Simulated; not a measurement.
# SnH6K2O6, a composed functional: a self-consistent calculation at fixed positions

Program: an electronic-structure code (development build), plane waves with its own PAW datasets. The cell is strained, with displaced atoms. It was generated, and needn't be a real material.

## Input

Lengths are in Å, energies in eV and positions fractional. Keys for the starting density, mixing and convergence are left out.

```yaml
crystal:
  lattice:
    - [3.257662, 1.920806, 4.235766]
    - [-3.218192, 1.941043, 4.196595]
    - [0.037261, -3.735275, 4.160217]
  atoms:
    - { symbol: Sn, position: [0.999447, 0.002023, 0.012017] }
    - { symbol: H, position: [0.23658, 0.354967, 0.800892] }
    - { symbol: H, position: [0.809702, 0.242722, 0.351778] }
    - { symbol: H, position: [0.358707, 0.798663, 0.236435] }
    - { symbol: H, position: [0.763685, 0.647514, 0.194064] }
    - { symbol: H, position: [0.202743, 0.767847, 0.630407] }
    - { symbol: H, position: [0.643268, 0.203142, 0.762565] }
    - { symbol: K, position: [0.280768, 0.30189, 0.284322] }
    - { symbol: K, position: [0.702724, 0.717432, 0.718482] }
    - { symbol: O, position: [0.29596, 0.1753, 0.787068] }
    - { symbol: O, position: [0.795984, 0.290264, 0.172466] }
    - { symbol: O, position: [0.171321, 0.804433, 0.28962] }
    - { symbol: O, position: [0.68882, 0.826022, 0.209452] }
    - { symbol: O, position: [0.208025, 0.701767, 0.816493] }
    - { symbol: O, position: [0.819117, 0.207998, 0.689151] }
kpoints:
  mp_grid: { grid: [4, 4, 4], shift: [0.0, 0.5, 0.0] }
magnetization:
  spin_polarized: false
scf:
  occupations: { method: fermi_dirac }
  lower_state_search: "off"
hamiltonian:
  pseudopotentials: { kind: paw }
  xc: { exchange: { b88: 0.73, rpw86: 0.27 }, correlation: pbe }
basis:
  ecutwfc: 420
```

## Result

- Free energy: -12663.2319 eV per cell, -844.2155 eV per atom (its zero depends on the PAW datasets)
- Energy extrapolated to zero smearing: -12663.2319 eV per cell
- Valence electrons: 74
- k-points at the start of the run: 32
- Spin: not polarised

Electrons near each atom are the smooth valence density's integral over a sphere (radii in Å: Sn 1.40, H 0.66, K 1.40, O 0.95). The spheres may overlap, only waves up to 11 Å⁻¹ are summed, and the values aren't ionic charges.

| Atom | Electrons |
|---|---|
| Sn 1 | 12.91 |
| H 2 | 1.06 |
| H 3 | 1.05 |
| H 4 | 0.99 |
| H 5 | 1.07 |
| H 6 | 1.00 |
| H 7 | 1.11 |
| K 8 | 7.87 |
| K 9 | 7.87 |
| O 10 | 5.87 |
| O 11 | 5.92 |
| O 12 | 5.90 |
| O 13 | 5.85 |
| O 14 | 5.84 |
| O 15 | 5.86 |

Long-wave Fourier components of the smooth valence density, as its integral over the cell times exp(-iG·r), in electrons:

| h k l | d, Å | Re | Im |
|---|---|---|---|
| 1 0 0 | 5.161 | 11.7 | -0.20 |
| 0 1 0 | 5.144 | 12.4 | -0.16 |
| 0 0 1 | 5.128 | 11.9 | -0.78 |
| 1 1 0 | 4.253 | 8.72 | -0.53 |
| 1 0 1 | 4.201 | 8.18 | -1.46 |
| 1 1 1 | 4.197 | 11.4 | -1.17 |
| 0 1 1 | 4.145 | 8.04 | -0.41 |
| 0 1 -1 | 3.272 | 8.57 | 0.99 |
| 1 0 -1 | 3.253 | 8.33 | 1.15 |
| 1 -1 0 | 3.238 | 8.30 | 1.59 |
| 1 1 -1 | 2.776 | 5.49 | 0.56 |
| 2 1 1 | 2.769 | 4.42 | -1.72 |
| 1 -1 1 | 2.751 | 6.46 | -0.60 |
| 1 2 1 | 2.747 | 3.91 | -1.95 |

This state isn't known to be the ground state.
